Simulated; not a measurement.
# Pb6Zr2Se8, r2SCAN: a self-consistent calculation at fixed positions

Program: an electronic-structure code (development build), plane waves with its own PAW datasets. The cell is a slab in vacuum. It was generated, and needn't be a real material.

## Input

Lengths are in Å, energies in eV and positions fractional. Keys for the starting density, mixing and convergence are left out.

```yaml
crystal:
  lattice:
    - [7.245999, 0.0, 0.0]
    - [0.385015, 8.758541, 0.0]
    - [0.0, 0.0, 18.014271]
  atoms:
    - { symbol: Pb, position: [0.077157, 0.200059, 0.382534] }
    - { symbol: Pb, position: [0.616559, 0.940469, 0.377] }
    - { symbol: Pb, position: [0.893224, 0.424295, 0.16328] }
    - { symbol: Pb, position: [0.895804, 0.88564, 0.181758] }
    - { symbol: Pb, position: [0.333935, 0.199464, 0.164363] }
    - { symbol: Pb, position: [0.456294, 0.707126, 0.165058] }
    - { symbol: Zr, position: [0.091297, 0.686049, 0.385702] }
    - { symbol: Zr, position: [0.580189, 0.436805, 0.362019] }
    - { symbol: Se, position: [0.050084, 0.146691, 0.043073] }
    - { symbol: Se, position: [0.764418, 0.657985, 0.28859] }
    - { symbol: Se, position: [0.299091, 0.450774, 0.28693] }
    - { symbol: Se, position: [0.556995, 0.955507, 0.042458] }
    - { symbol: Se, position: [0.595569, 0.388293, 0.06202] }
    - { symbol: Se, position: [0.248285, 0.88672, 0.280383] }
    - { symbol: Se, position: [0.779492, 0.239703, 0.302789] }
    - { symbol: Se, position: [0.088891, 0.723254, 0.059961] }
kpoints:
  mp_grid: { grid: [3, 2, 1], shift: [0.5, 0.5, 0.0] }
magnetization:
  spin_polarized: false
scf:
  occupations: { method: gaussian, width: 0.0249 }
hamiltonian:
  pseudopotentials: { kind: paw }
  xc: r2scan
basis:
  ecutwfc: 500
```

## Result

- Free energy: -123737.5545 eV per cell, -7733.5972 eV per atom (its zero depends on the PAW datasets)
- Energy extrapolated to zero smearing: -123737.5527 eV per cell
- Valence electrons: 236
- k-points at the start of the run: 3
- Spin: not polarised

Electrons near each atom are the smooth valence density's integral over a sphere (radii in Å: Pb 1.40, Zr 1.40, Se 1.40). The spheres may overlap, only waves up to 11 Å⁻¹ are summed, and the values aren't ionic charges.

| Atom | Electrons |
|---|---|
| Pb 1 | 11.91 |
| Pb 2 | 11.83 |
| Pb 3 | 11.84 |
| Pb 4 | 11.82 |
| Pb 5 | 11.79 |
| Pb 6 | 11.80 |
| Zr 7 | 9.64 |
| Zr 8 | 10.03 |
| Se 9 | 14.64 |
| Se 10 | 15.04 |
| Se 11 | 15.09 |
| Se 12 | 14.63 |
| Se 13 | 14.73 |
| Se 14 | 14.93 |
| Se 15 | 15.17 |
| Se 16 | 14.71 |

Long-wave Fourier components of the smooth valence density, as its integral over the cell times exp(-iG·r), in electrons:

| h k l | d, Å | Re | Im |
|---|---|---|---|
| 0 0 1 | 18.014 | 35.1 | -164 |
| 0 0 2 | 9.007 | -30.4 | -4.19 |
| 0 1 0 | 8.758 | -0.03 | 1.20 |
| 0 1 1 | 7.877 | 13.2 | 8.32 |
| 0 1 -1 | 7.877 | 4.97 | -9.02 |
| 1 0 0 | 7.239 | 2.99 | 4.55 |
| 1 0 1 | 6.717 | 1.52 | -2.99 |
| 1 0 -1 | 6.717 | -5.39 | -0.86 |
| 0 1 2 | 6.279 | 22.5 | -12.1 |
| 0 1 -2 | 6.279 | 15.0 | -5.26 |
| 0 0 3 | 6.005 | 53.4 | -34.4 |
| 1 1 0 | 5.704 | 11.7 | -8.22 |
| 1 0 2 | 5.643 | -2.42 | 0.58 |
| 1 0 -2 | 5.643 | 6.89 | -2.11 |

This state isn't known to be the ground state.
